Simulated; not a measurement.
# Ce2Sn2Au2, PBE0: a self-consistent calculation at fixed positions

Program: an electronic-structure code (development build), plane waves with its own PAW datasets. The cell matches entry 7209380 of the Crystallography Open Database, at 1.003 times its volume per atom.

## Input

Lengths are in Å, energies in eV and positions fractional. Keys for the starting density, mixing and convergence are left out.

```yaml
crystal:
  lattice:
    - [2.366068, 4.098147, 0.0]
    - [-2.366068, 4.098147, 0.0]
    - [0.0, 0.0, 7.724382]
  atoms:
    - { symbol: Ce, position: [0.0, 0.0, 0.02326] }
    - { symbol: Ce, position: [0.0, 0.0, 0.52326] }
    - { symbol: Sn, position: [0.6667, 0.6666, 0.8014] }
    - { symbol: Sn, position: [0.3334, 0.3333, 0.3014] }
    - { symbol: Au, position: [0.6667, 0.6666, 0.22] }
    - { symbol: Au, position: [0.3334, 0.3333, 0.72] }
kpoints:
  mp_grid: { grid: [3, 3, 1], shift: [0, 0, 0] }
magnetization:
  spin_polarized: false
scf:
  occupations: { method: fermi_dirac }
hamiltonian:
  pseudopotentials: { kind: paw }
  xc: pbe0
basis:
  ecutwfc: 420
```

## Result

The hybrid ran on the mesh above. Its free energy and density were then corrected to a 5×5×3 mesh, by adding the change that a PBE run showed between the two meshes.

- Free energy: -51512.9025 eV per cell, -8585.4838 eV per atom (its zero depends on the PAW datasets)
- Valence electrons: 90
- Spin: not polarised

Electrons near each atom are the smooth valence density's integral over a sphere (radii in Å: Ce 1.40, Sn 1.40, Au 1.40). The spheres may overlap, only waves up to 11 Å⁻¹ are summed, and the values aren't ionic charges.

| Atom | Electrons |
|---|---|
| Ce 1 | 9.23 |
| Ce 2 | 9.23 |
| Sn 3 | 12.36 |
| Sn 4 | 12.36 |
| Au 5 | 17.94 |
| Au 6 | 17.94 |

Long-wave Fourier components of the smooth valence density, as its integral over the cell times exp(-iG·r), in electrons:

| h k l | d, Å | Re | Im |
|---|---|---|---|
| 0 1 0 | 4.098 | -11.1 | 0.04 |
| 1 0 0 | 4.098 | -11.1 | 0.01 |
| 1 1 0 | 4.098 | -11.1 | 0.05 |
| 0 0 2 | 3.862 | -29.6 | -2.22 |
| 0 1 1 | 3.620 | 7.52 | 9.62 |
| 0 1 -1 | 3.620 | -7.53 | 9.60 |
| 1 0 1 | 3.620 | 7.53 | 9.60 |
| 1 0 -1 | 3.620 | -7.53 | 9.60 |
| 1 1 1 | 3.620 | -7.53 | -9.62 |
| 1 1 -1 | 3.620 | 7.54 | -9.60 |
| 0 1 2 | 2.811 | 23.8 | -2.86 |
| 0 1 -2 | 2.811 | 23.9 | 2.92 |
| 1 0 2 | 2.811 | 23.9 | -2.89 |
| 1 0 -2 | 2.811 | 23.9 | 2.88 |

This state isn't known to be the ground state.
